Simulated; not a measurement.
# Bi2Li2F8, PBE: a self-consistent calculation at fixed positions

Program: an electronic-structure code (development build), plane waves with its own PAW datasets. The cell is strained, with displaced atoms. It was generated, and needn't be a real material.

## Input

Lengths are in Å, energies in eV and positions fractional. Keys for the starting density, mixing and convergence are left out.

```yaml
crystal:
  lattice:
    - [0.157457, 5.326861, 0.038393]
    - [5.149389, 0.157457, 0.039482]
    - [2.611271, 2.70117, -5.826012]
  atoms:
    - { symbol: Bi, position: [0.009313, 0.982833, 0.987119] }
    - { symbol: Bi, position: [0.740947, 0.259264, 0.502043] }
    - { symbol: Li, position: [0.500058, 0.516508, 0.993589] }
    - { symbol: Li, position: [0.249418, 0.759759, 0.515361] }
    - { symbol: F, position: [0.332873, 0.39728, 0.650009] }
    - { symbol: F, position: [0.158724, 0.238208, 0.16698] }
    - { symbol: F, position: [0.042907, 0.943414, 0.627297] }
    - { symbol: F, position: [0.710332, 0.584167, 0.151821] }
    - { symbol: F, position: [0.438402, 0.850237, 0.841285] }
    - { symbol: F, position: [0.622097, 0.997275, 0.339238] }
    - { symbol: F, position: [0.719834, 0.292136, 0.836659] }
    - { symbol: F, position: [0.05873, 0.694731, 0.342995] }
kpoints:
  mp_grid: { grid: [4, 4, 3], shift: [0.0, 0.5, 0.5] }
magnetization:
  spin_polarized: false
scf:
  occupations: { method: fermi_dirac }
  lower_state_search: "off"
hamiltonian:
  pseudopotentials: { kind: paw }
  xc: pbe
basis:
  ecutwfc: 420
```

## Result

- Free energy: -31677.7884 eV per cell, -2639.8157 eV per atom (its zero depends on the PAW datasets)
- Energy extrapolated to zero smearing: -31677.7884 eV per cell
- Valence electrons: 92
- k-points at the start of the run: 24
- Spin: not polarised

Electrons near each atom are the smooth valence density's integral over a sphere (radii in Å: Bi 1.40, Li 1.40, F 0.96). The spheres may overlap, only waves up to 11 Å⁻¹ are summed, and the values aren't ionic charges.

| Atom | Electrons |
|---|---|
| Bi 1 | 12.41 |
| Bi 2 | 12.47 |
| Li 3 | 3.88 |
| Li 4 | 4.80 |
| F 5 | 6.72 |
| F 6 | 6.67 |
| F 7 | 6.74 |
| F 8 | 6.70 |
| F 9 | 6.73 |
| F 10 | 6.69 |
| F 11 | 6.71 |
| F 12 | 6.68 |

Long-wave Fourier components of the smooth valence density, as the integral over the cell of the density times exp(-iG·r), in electrons:

| h k l | d, Å | Re | Im |
|---|---|---|---|
| 0 0 1 | 5.864 | -1.62 | 0.43 |
| 1 0 0 | 4.869 | 7.26 | 7.61 |
| 1 0 1 | 4.820 | 7.59 | -9.32 |
| 0 1 0 | 4.734 | 10.3 | -6.88 |
| 0 1 1 | 4.685 | 8.27 | 8.68 |
| 1 1 1 | 3.813 | -1.89 | 0.41 |
| 1 -1 0 | 3.591 | 1.09 | -4.79 |
| 1 1 0 | 3.227 | 19.6 | 0.93 |
| 1 0 -1 | 3.171 | -3.06 | 4.30 |
| 1 1 2 | 3.167 | 17.0 | 1.87 |
| 0 1 -1 | 3.134 | -1.95 | 0.72 |
| 1 0 2 | 3.130 | -2.20 | -2.14 |
| 0 1 2 | 3.091 | -1.77 | 5.62 |
| 1 -1 1 | 3.063 | 16.2 | -0.94 |

This state isn't known to be the ground state.
